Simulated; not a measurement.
# Ca2Pd10, r2SCAN: a self-consistent calculation at fixed positions

Program: an electronic-structure code (development build), plane waves with its own PAW datasets. The cell is a slab in vacuum. It was generated, and needn't be a real material.

## Input

Lengths are in Å, energies in eV and positions fractional. Keys for the starting density, mixing and convergence are left out.

```yaml
crystal:
  lattice:
    - [5.027597, 0.0, 0.0]
    - [-0.004025, -4.129707, 0.0]
    - [0.0, 0.0, 24.32041989]
  atoms:
    - { symbol: Ca, position: [0.434054, 0.034737, 0.47296797] }
    - { symbol: Ca, position: [0.948109, 0.027526, 0.65049946] }
    - { symbol: Pd, position: [0.648831, 0.407687, 0.38674004] }
    - { symbol: Pd, position: [0.153601, 0.543576, 0.56977735] }
    - { symbol: Pd, position: [0.930105, 0.466676, 0.46900404] }
    - { symbol: Pd, position: [0.40161, 0.543746, 0.65018418] }
    - { symbol: Pd, position: [0.148983, 0.562002, 0.37517828] }
    - { symbol: Pd, position: [0.65542, 0.46844, 0.55320649] }
    - { symbol: Pd, position: [0.417232, 0.046878, 0.34950055] }
    - { symbol: Pd, position: [0.887852, 0.025697, 0.52254592] }
    - { symbol: Pd, position: [0.952237, 0.011534, 0.39735514] }
    - { symbol: Pd, position: [0.461512, 0.002397, 0.5778095] }
kpoints:
  mp_grid: { grid: [4, 4, 1], shift: [0.0, 0.0, 0.0] }
magnetization:
  spin_polarized: false
scf:
  occupations: { method: gaussian, width: 0.0365 }
  lower_state_search: "off"
hamiltonian:
  pseudopotentials: { kind: paw }
  xc: r2scan
efield:
  axis: 3
  dipole_correction: true
basis:
  ecutwfc: 500
```

## Result

- Free energy: -73493.5375 eV per cell, -6124.4615 eV per atom (its zero depends on the PAW datasets)
- Energy extrapolated to zero smearing: -73493.5341 eV per cell
- Valence electrons: 200
- k-points at the start of the run: 10
- Spin: not polarised

Electrons near each atom are the smooth valence density's integral over a sphere (radii in Å: Ca 1.40, Pd 1.40). The spheres may overlap, only waves up to 11 Å⁻¹ are summed, and the values aren't ionic charges.

| Atom | Electrons |
|---|---|
| Ca 1 | 8.72 |
| Ca 2 | 8.39 |
| Pd 3 | 18.09 |
| Pd 4 | 17.77 |
| Pd 5 | 17.87 |
| Pd 6 | 17.46 |
| Pd 7 | 17.84 |
| Pd 8 | 18.09 |
| Pd 9 | 17.74 |
| Pd 10 | 17.98 |
| Pd 11 | 17.97 |
| Pd 12 | 17.92 |

Long-wave Fourier components of the smooth valence density, as its integral over the cell times exp(-iG·r), in electrons:

| h k l | d, Å | Re | Im |
|---|---|---|---|
| 0 0 1 | 24.320 | -161 | -7.84 |
| 0 0 2 | 12.160 | 70.2 | 8.60 |
| 0 0 3 | 8.107 | 15.2 | 1.54 |
| 0 0 4 | 6.080 | -51.4 | -20.3 |
| 1 0 0 | 5.028 | -0.29 | 0.07 |
| 1 0 1 | 4.923 | -1.64 | -15.1 |
| 1 0 -1 | 4.923 | -8.57 | 2.36 |
| 0 0 5 | 4.864 | 36.2 | 38.8 |
| 1 0 2 | 4.646 | 9.48 | 36.1 |
| 1 0 -2 | 4.646 | 22.5 | 2.72 |
| 1 0 3 | 4.273 | -13.7 | -48.8 |
| 1 0 -3 | 4.273 | -29.9 | -5.76 |
| 0 1 0 | 4.130 | -10.5 | -10.8 |
| 0 1 1 | 4.071 | 0.39 | 1.52 |

This state isn't known to be the ground state.
